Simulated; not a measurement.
# S4Sn2, a composed functional: a self-consistent calculation at fixed positions

Program: an electronic-structure code (development build), plane waves with its own PAW datasets. The cell is a known structure type with other elements put in, then strained and with its atoms displaced. It was generated, and needn't be a real material.

## Input

Lengths are in Å, energies in eV and positions fractional. Keys for the starting density, mixing and convergence are left out.

```yaml
crystal:
  lattice:
    - [0.095742, 5.84504, -0.161291]
    - [5.728821, 0.095742, -0.041912]
    - [2.946039, 3.100302, -4.673892]
  atoms:
    - { symbol: S, position: [0.357423, 0.421537, 0.745176] }
    - { symbol: S, position: [0.566496, 0.082693, 0.28467] }
    - { symbol: S, position: [0.879177, 0.806751, 0.748506] }
    - { symbol: S, position: [0.187431, 0.614933, 0.269702] }
    - { symbol: Sn, position: [0.99198, 0.997987, 0.009682] }
    - { symbol: Sn, position: [0.247432, 0.761563, 0.49181] }
kpoints:
  mp_grid: { grid: [2, 2, 3], shift: [0, 0, 0] }
magnetization:
  spin_polarized: false
scf:
  occupations: { method: fermi_dirac, width: 0.1237 }
hamiltonian:
  pseudopotentials: { kind: paw }
  xc: { preset: r2scan0, exx: 0.124 }
basis:
  ecutwfc: 500
```

## Result

The hybrid ran on the mesh above. Its free energy and density were then corrected to a 4×4×4 mesh, by adding the change that an r2SCAN run showed between the two meshes.

- Free energy: -15697.0589 eV per cell, -2616.1765 eV per atom (its zero depends on the PAW datasets)
- Valence electrons: 52
- k-points at the start of the run: 8
- Spin: not polarised

Electrons near each atom are the smooth valence density's integral over a sphere (radii in Å: S 1.32, Sn 1.40). The spheres may overlap, only waves up to 11 Å⁻¹ are summed, and the values aren't ionic charges.

| Atom | Electrons |
|---|---|
| S 1 | 5.50 |
| S 2 | 5.79 |
| S 3 | 5.62 |
| S 4 | 5.49 |
| Sn 5 | 12.11 |
| Sn 6 | 13.70 |

Long-wave Fourier components of the smooth valence density, as its integral over the cell times exp(-iG·r), in electrons:

| h k l | d, Å | Re | Im |
|---|---|---|---|
| 1 0 1 | 5.047 | 8.96 | 13.8 |
| 0 1 1 | 4.881 | 8.93 | -14.0 |
| 0 1 0 | 4.823 | 9.65 | 13.7 |
| 1 0 0 | 4.798 | 8.99 | -12.9 |
| 0 0 1 | 4.567 | -1.71 | -1.01 |
| 1 1 1 | 4.155 | -0.55 | -1.06 |
| 1 -1 0 | 4.022 | -0.46 | 0.61 |
| 1 1 2 | 3.152 | 16.7 | -10.9 |
| 1 -1 1 | 3.063 | 18.3 | 11.0 |
| 1 1 0 | 3.001 | 14.9 | 9.80 |
| 1 -1 -1 | 2.976 | 15.8 | -8.69 |
| 2 0 1 | 2.918 | 7.07 | 1.18 |
| 0 2 1 | 2.863 | 7.17 | -2.35 |
| 1 0 2 | 2.763 | 9.25 | -7.16 |

This state isn't known to be the ground state.
